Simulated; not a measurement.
# Lu2Br2O2, PBE0: a self-consistent calculation at fixed positions

Program: an electronic-structure code (development build), plane waves with its own PAW datasets. The cell is a crystal's, with a point defect. It was generated, and needn't be a real material. It carries a charge of -1 e.

## Input

Lengths are in Å, energies in eV and positions fractional. Keys for the starting density, mixing and convergence are left out.

```yaml
crystal:
  lattice:
    - [3.809254, -0.039722, -0.108259]
    - [-0.039722, 3.660568, 0.042977]
    - [-0.240237, 0.095371, 8.561721]
  atoms:
    - { symbol: Lu, position: [0.733805, 0.715951, 0.365343] }
    - { symbol: Br, position: [0.250358, 0.245132, 0.626682] }
    - { symbol: Br, position: [0.247703, 0.266854, 0.169921] }
    - { symbol: Lu, position: [0.780352, 0.739483, 0.835071] }
    - { symbol: O, position: [0.761468, 0.258797, 0.501259] }
    - { symbol: O, position: [0.253853, 0.747713, 0.48809] }
kpoints:
  mp_grid: { grid: [3, 3, 1], shift: [0, 0, 0] }
magnetization:
  spin_polarized: false
scf:
  occupations: { method: fermi_dirac }
hamiltonian:
  pseudopotentials: { kind: paw }
  xc: pbe0
total_charge: -1
basis:
  ecutwfc: 420
```

## Result

The hybrid ran on the mesh above. Its free energy and density were then corrected to a 5×5×2 mesh, by adding the change that a PBE run showed between the two meshes.

- Free energy: -36152.9489 eV per cell, -6025.4915 eV per atom (its zero depends on the PAW datasets)
- Valence electrons: 77
- k-points at the start of the run: 5
- Spin: not polarised

Electrons near each atom are the smooth valence density's integral over a sphere (radii in Å: Lu 1.40, Br 1.40, O 0.95). The spheres may overlap, only waves up to 11 Å⁻¹ are summed, and the values aren't ionic charges.

| Atom | Electrons |
|---|---|
| Lu 1 | 23.28 |
| Br 2 | 6.32 |
| Br 3 | 6.19 |
| Lu 4 | 22.70 |
| O 5 | 5.80 |
| O 6 | 5.78 |

Long-wave Fourier components of the smooth valence density, as the integral over the cell of the density times exp(-iG·r), in electrons:

| h k l | d, Å | Re | Im |
|---|---|---|---|
| 0 0 1 | 8.550 | -16.7 | 1.25 |
| 0 0 2 | 4.275 | -4.26 | 30.3 |
| 1 0 0 | 3.804 | 1.88 | 30.0 |
| 0 1 0 | 3.659 | -5.90 | 29.7 |
| 1 0 -1 | 3.550 | 5.61 | -6.74 |
| 1 0 1 | 3.405 | 0.08 | 2.00 |
| 0 1 1 | 3.391 | -0.23 | 0.30 |
| 0 1 -1 | 3.338 | 4.35 | -4.30 |
| 1 0 -2 | 2.925 | 34.4 | -9.33 |
| 0 0 3 | 2.850 | -12.3 | -8.48 |
| 0 1 2 | 2.811 | -34.9 | -12.7 |
| 1 0 2 | 2.766 | -35.1 | -7.12 |
| 0 1 -2 | 2.750 | 35.9 | -4.10 |
| 1 -1 0 | 2.664 | 27.2 | -5.43 |

This state isn't known to be the ground state.
